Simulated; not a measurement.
# Sm2Ag4, a composed functional: a self-consistent calculation at fixed positions

Program: an electronic-structure code (development build), plane waves with its own PAW datasets. The cell is a known structure type with other elements put in, at an estimated volume. It was generated, and needn't be a real material.

## Input

Lengths are in Å, energies in eV and positions fractional. Keys for the starting density, mixing and convergence are left out.

```yaml
crystal:
  lattice:
    - [0.0, 4.10611013, 4.10611013]
    - [4.10611013, 0.0, 4.10611013]
    - [4.10611013, 4.10611013, 0.0]
  atoms:
    - { symbol: Sm, position: [0.0, 0.0, 0.0] }
    - { symbol: Sm, position: [0.25, 0.25, 0.25] }
    - { symbol: Ag, position: [0.625, 0.625, 0.625] }
    - { symbol: Ag, position: [0.125, 0.625, 0.625] }
    - { symbol: Ag, position: [0.625, 0.625, 0.125] }
    - { symbol: Ag, position: [0.625, 0.125, 0.625] }
kpoints:
  mp_grid: { grid: [4, 4, 4], shift: [0.0, 0.0, 0.0] }
magnetization:
  spin_polarized: false
scf:
  occupations: { method: fermi_dirac }
  lower_state_search: "off"
hamiltonian:
  pseudopotentials: { kind: paw }
  xc: { exchange: rpw86, correlation: pbe }
basis:
  ecutwfc: 420
```

## Result

- Free energy: -47151.1982 eV per cell, -7858.5330 eV per atom (its zero depends on the PAW datasets)
- Energy extrapolated to zero smearing: -47150.6200 eV per cell
- Valence electrons: 108
- k-points at the start of the run: 8
- Spin: not polarised

Electrons near each atom are the smooth valence density's integral over a sphere (radii in Å: Sm 1.40, Ag 1.40). The spheres may overlap, only waves up to 11 Å⁻¹ are summed, and the values aren't ionic charges.

| Atom | Electrons |
|---|---|
| Sm 1 | 13.67 |
| Sm 2 | 13.67 |
| Ag 3 | 18.08 |
| Ag 4 | 18.08 |
| Ag 5 | 18.08 |
| Ag 6 | 18.08 |

Long-wave Fourier components of the smooth valence density, as its integral over the cell times exp(-iG·r), in electrons:

| h k l | d, Å | Re | Im |
|---|---|---|---|
| 0 0 1 | 4.741 | -10.6 | 10.6 |
| 0 1 0 | 4.741 | -10.6 | 10.6 |
| 1 0 0 | 4.741 | -10.6 | 10.6 |
| 1 1 1 | 4.741 | -10.6 | -10.6 |
| 0 1 -1 | 2.904 | 16.7 | 0.00 |
| 1 0 -1 | 2.904 | 16.7 | 0.00 |
| 1 1 2 | 2.904 | 16.7 | 0.00 |
| 1 2 1 | 2.904 | 16.7 | 0.00 |
| 1 -1 0 | 2.904 | 16.7 | 0.00 |
| 2 1 1 | 2.904 | 16.7 | 0.00 |
| 0 1 2 | 2.476 | 22.2 | 22.2 |
| 0 2 1 | 2.476 | 22.2 | 22.2 |
| 1 0 2 | 2.476 | 22.2 | 22.2 |
| 1 1 -1 | 2.476 | 22.2 | -22.2 |

A later search on this cell and these settings reached a state 2.5 meV per atom lower, so the state above isn't the ground state.
